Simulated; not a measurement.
# Fe2Se2, PBE: a self-consistent calculation at fixed positions

Program: an electronic-structure code (development build), plane waves with its own PAW datasets. The cell is a known structure type with other elements put in, at an estimated volume. It was generated, and needn't be a real material.

## Input

Lengths are in Å, energies in eV and positions fractional. Keys for the starting density, mixing and convergence are left out.

```yaml
crystal:
  lattice:
    - [1.917463, 3.321141, 0.0]
    - [-1.917463, 3.321141, 0.0]
    - [0.0, 0.0, 6.273139]
  atoms:
    - { symbol: Fe, position: [0.33333, 0.33334, 0.0], spin: 2.34, spin_axis: [0.0, 0.0, 1.0] }
    - { symbol: Fe, position: [0.66666, 0.66667, 0.5], spin: 2.34, spin_axis: [0.86603, 0.0, -0.5] }
    - { symbol: Se, position: [0.33333, 0.33334, 0.385] }
    - { symbol: Se, position: [0.66666, 0.66667, 0.885] }
kpoints:
  mp_grid: { grid: [5, 5, 3], shift: [0.0, 0.0, 0.5] }
magnetization:
  noncollinear: true
  spin_orbit: false
scf:
  occupations: { method: fermi_dirac }
hamiltonian:
  pseudopotentials: { kind: paw }
  xc: pbe
basis:
  ecutwfc: 420
```

## Result

The moments were held by a constraint that the input above leaves out: spin_locking {"lock_directions": true}.

- Free energy: -19899.0712 eV per cell, -4974.7678 eV per atom (its zero depends on the PAW datasets)
- Energy extrapolated to zero smearing: -19898.9747 eV per cell
- Valence electrons: 64
- k-points at the start of the run: 10
- Spin: spinor wavefunctions
- Total spin moment of the cell: about (2.6, 0.0, 1.5) μB

Electrons near each atom are the smooth valence density's integral over a sphere (radii in Å: Fe 1.40, Se 1.40). The spheres may overlap, only waves up to 11 Å⁻¹ are summed, and the values aren't ionic charges. The spin moments are the program's own, under a smooth weight round each atom that overlaps its neighbours', so an atom can show some of a neighbour's spin and they needn't add up to the total.

| Atom | Electrons | Spin moment (x, y, z), μB |
|---|---|---|
| Fe 1 | 15.68 | 0.01, 0.00, 2.61 |
| Fe 2 | 15.68 | 2.27, 0.00, -1.29 |
| Se 3 | 15.36 | 0.10, 0.00, -0.02 |
| Se 4 | 15.36 | 0.03, 0.00, 0.10 |

Long-wave Fourier components of the smooth valence density, as the integral over the cell of the density times exp(-iG·r), in electrons:

| h k l | d, Å | Re | Im |
|---|---|---|---|
| 1 0 0 | 3.321 | -23.6 | 0.00 |
| 0 1 0 | 3.321 | -23.6 | 0.00 |
| 1 1 0 | 3.321 | -23.6 | 0.00 |
| 0 0 2 | 3.137 | 26.1 | 22.2 |
| 1 0 1 | 2.935 | -12.3 | -5.54 |
| 1 0 -1 | 2.935 | 12.3 | -5.54 |
| 0 1 1 | 2.935 | -12.3 | -5.54 |
| 0 1 -1 | 2.935 | 12.3 | -5.54 |
| 1 1 1 | 2.935 | 12.3 | 5.54 |
| 1 1 -1 | 2.935 | -12.3 | 5.54 |
| 1 0 2 | 2.280 | -10.6 | -8.73 |
| 1 0 -2 | 2.280 | -10.6 | 8.73 |
| 0 1 2 | 2.280 | -10.6 | -8.73 |
| 0 1 -2 | 2.280 | -10.6 | 8.73 |
